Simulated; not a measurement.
# Cu6P2S8, a composed functional: a self-consistent calculation at fixed positions

Program: an electronic-structure code (development build), plane waves with its own PAW datasets. The cell is a known structure type with other elements put in, at an estimated volume. It was generated, and needn't be a real material.

## Input

Lengths are in Å, energies in eV and positions fractional. Keys for the starting density, mixing and convergence are left out.

```yaml
crystal:
  lattice:
    - [7.465676, 0.0, 0.0]
    - [0.0, 6.460811, 0.0]
    - [0.0, 0.0, 6.189226]
  atoms:
    - { symbol: Cu, position: [0.0, 0.167, 0.5] }
    - { symbol: Cu, position: [0.5, 0.833, 0.0] }
    - { symbol: Cu, position: [0.249, 0.331, 0.0] }
    - { symbol: Cu, position: [0.251, 0.669, 0.5] }
    - { symbol: Cu, position: [0.751, 0.331, 0.0] }
    - { symbol: Cu, position: [0.749, 0.669, 0.5] }
    - { symbol: P, position: [0.0, 0.834, 0.0] }
    - { symbol: P, position: [0.5, 0.166, 0.5] }
    - { symbol: S, position: [0.0, 0.832, 0.374] }
    - { symbol: S, position: [0.5, 0.168, 0.874] }
    - { symbol: S, position: [0.0, 0.167, 0.874] }
    - { symbol: S, position: [0.5, 0.833, 0.374] }
    - { symbol: S, position: [0.249, 0.332, 0.376] }
    - { symbol: S, position: [0.251, 0.668, 0.876] }
    - { symbol: S, position: [0.751, 0.332, 0.376] }
    - { symbol: S, position: [0.749, 0.668, 0.876] }
kpoints:
  mp_grid: { grid: [3, 3, 3], shift: [0.5, 0.0, 0.0] }
magnetization:
  spin_polarized: false
scf:
  occupations: { method: fermi_dirac }
  lower_state_search: "off"
hamiltonian:
  pseudopotentials: { kind: paw }
  xc: { exchange: r2scan, correlation: pbesol }
basis:
  ecutwfc: 500
```

## Result

- Free energy: -48611.7859 eV per cell, -3038.2366 eV per atom (its zero depends on the PAW datasets)
- Energy extrapolated to zero smearing: -48611.7602 eV per cell
- Valence electrons: 172
- k-points at the start of the run: 8
- Spin: not polarised

Electrons near each atom are the smooth valence density's integral over a sphere (radii in Å: Cu 1.40, P 1.39, S 1.32). The spheres may overlap, only waves up to 11 Å⁻¹ are summed, and the values aren't ionic charges.

| Atom | Electrons |
|---|---|
| Cu 1 | 18.82 |
| Cu 2 | 18.82 |
| Cu 3 | 18.77 |
| Cu 4 | 18.77 |
| Cu 5 | 18.77 |
| Cu 6 | 18.77 |
| P 7 | 4.51 |
| P 8 | 4.51 |
| S 9 | 5.44 |
| S 10 | 5.44 |
| S 11 | 5.45 |
| S 12 | 5.45 |
| S 13 | 5.44 |
| S 14 | 5.44 |
| S 15 | 5.44 |
| S 16 | 5.44 |

Long-wave Fourier components of the smooth valence density, as its integral over the cell times exp(-iG·r), in electrons:

| h k l | d, Å | Re | Im |
|---|---|---|---|
| 0 1 0 | 6.461 | -13.0 | 0.00 |
| 1 1 0 | 4.885 | 0.00 | -24.4 |
| 1 -1 0 | 4.885 | 0.00 | 24.4 |
| 1 0 1 | 4.765 | -27.2 | -0.08 |
| 1 0 -1 | 4.765 | -27.2 | 0.08 |
| 0 1 1 | 4.469 | 0.17 | -24.1 |
| 0 1 -1 | 4.469 | -0.17 | -24.1 |
| 1 1 1 | 3.835 | -13.6 | -0.02 |
| 1 1 -1 | 3.835 | -13.6 | 0.02 |
| 1 -1 1 | 3.835 | -13.6 | -0.02 |
| 1 -1 -1 | 3.835 | -13.6 | 0.02 |
| 2 0 0 | 3.733 | -27.2 | 0.00 |
| 2 1 0 | 3.232 | 57.7 | 0.00 |
| 2 -1 0 | 3.232 | 57.7 | 0.00 |

This state isn't known to be the ground state.
